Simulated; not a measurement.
# O7As2Mg2, a composed functional: a self-consistent calculation at fixed positions

Program: an electronic-structure code (development build), plane waves with its own PAW datasets. The cell matches entry 1528705 of the Crystallography Open Database, at 0.990 times its volume per atom.

## Input

Lengths are in Å, energies in eV and positions fractional. Keys for the starting density, mixing and convergence are left out.

```yaml
crystal:
  lattice:
    - [3.280977, 4.239257, 0.0]
    - [3.280977, -4.239257, 0.0]
    - [1.138286, 0.0, -4.606503]
  atoms:
    - { symbol: O, position: [0.395, 0.065, 0.292] }
    - { symbol: O, position: [0.935, 0.605, 0.708] }
    - { symbol: O, position: [0.605, 0.935, 0.708] }
    - { symbol: O, position: [0.065, 0.395, 0.292] }
    - { symbol: As, position: [0.23, 0.23, 0.108] }
    - { symbol: As, position: [0.77, 0.77, 0.892] }
    - { symbol: O, position: [0.406, 0.406, 0.761] }
    - { symbol: O, position: [0.594, 0.594, 0.239] }
    - { symbol: O, position: [0.0, 0.0, 0.0] }
    - { symbol: Mg, position: [0.303, 0.697, 0.5] }
    - { symbol: Mg, position: [0.697, 0.303, 0.5] }
kpoints:
  mp_grid: { grid: [4, 4, 4], shift: [0.0, 0.0, 0.0] }
magnetization:
  spin_polarized: false
scf:
  occupations: { method: tetrahedron }
  lower_state_search: "off"
hamiltonian:
  pseudopotentials: { kind: paw }
  xc: { exchange: rpbe, correlation: lda }
basis:
  ecutwfc: 420
```

## Result

- Free energy: -17717.6357 eV per cell, -1610.6942 eV per atom (its zero depends on the PAW datasets)
- Valence electrons: 92
- k-points at the start of the run: 24
- Spin: not polarised

Electrons near each atom are the smooth valence density's integral over a sphere (radii in Å: O 0.95, As 1.40, Mg 1.40). The spheres may overlap, only waves up to 11 Å⁻¹ are summed, and the values aren't ionic charges.

| Atom | Electrons |
|---|---|
| O 1 | 5.91 |
| O 2 | 5.91 |
| O 3 | 5.91 |
| O 4 | 5.91 |
| As 5 | 16.73 |
| As 6 | 16.73 |
| O 7 | 5.82 |
| O 8 | 5.82 |
| O 9 | 6.00 |
| Mg 10 | 9.56 |
| Mg 11 | 9.56 |

Long-wave Fourier components of the smooth valence density, as its integral over the cell times exp(-iG·r), in electrons:

| h k l | d, Å | Re | Im |
|---|---|---|---|
| 0 1 0 | 5.093 | -4.75 | 0.00 |
| 1 0 0 | 5.093 | -4.75 | 0.00 |
| 0 0 1 | 4.606 | 2.68 | 0.00 |
| 1 -1 0 | 4.239 | 16.3 | 0.00 |
| 0 1 1 | 3.798 | -6.68 | 0.00 |
| 1 0 1 | 3.798 | -6.68 | 0.00 |
| 1 1 0 | 3.185 | -15.2 | 0.00 |
| 0 1 -1 | 3.131 | 26.8 | 0.00 |
| 1 0 -1 | 3.131 | 26.8 | 0.00 |
| 1 -1 1 | 3.119 | 34.4 | 0.00 |
| 1 -1 -1 | 3.119 | 34.4 | 0.00 |
| 1 1 1 | 2.975 | -35.2 | 0.00 |
| 1 -2 0 | 2.583 | 8.62 | 0.00 |
| 2 -1 0 | 2.583 | 8.62 | 0.00 |

This state isn't known to be the ground state.
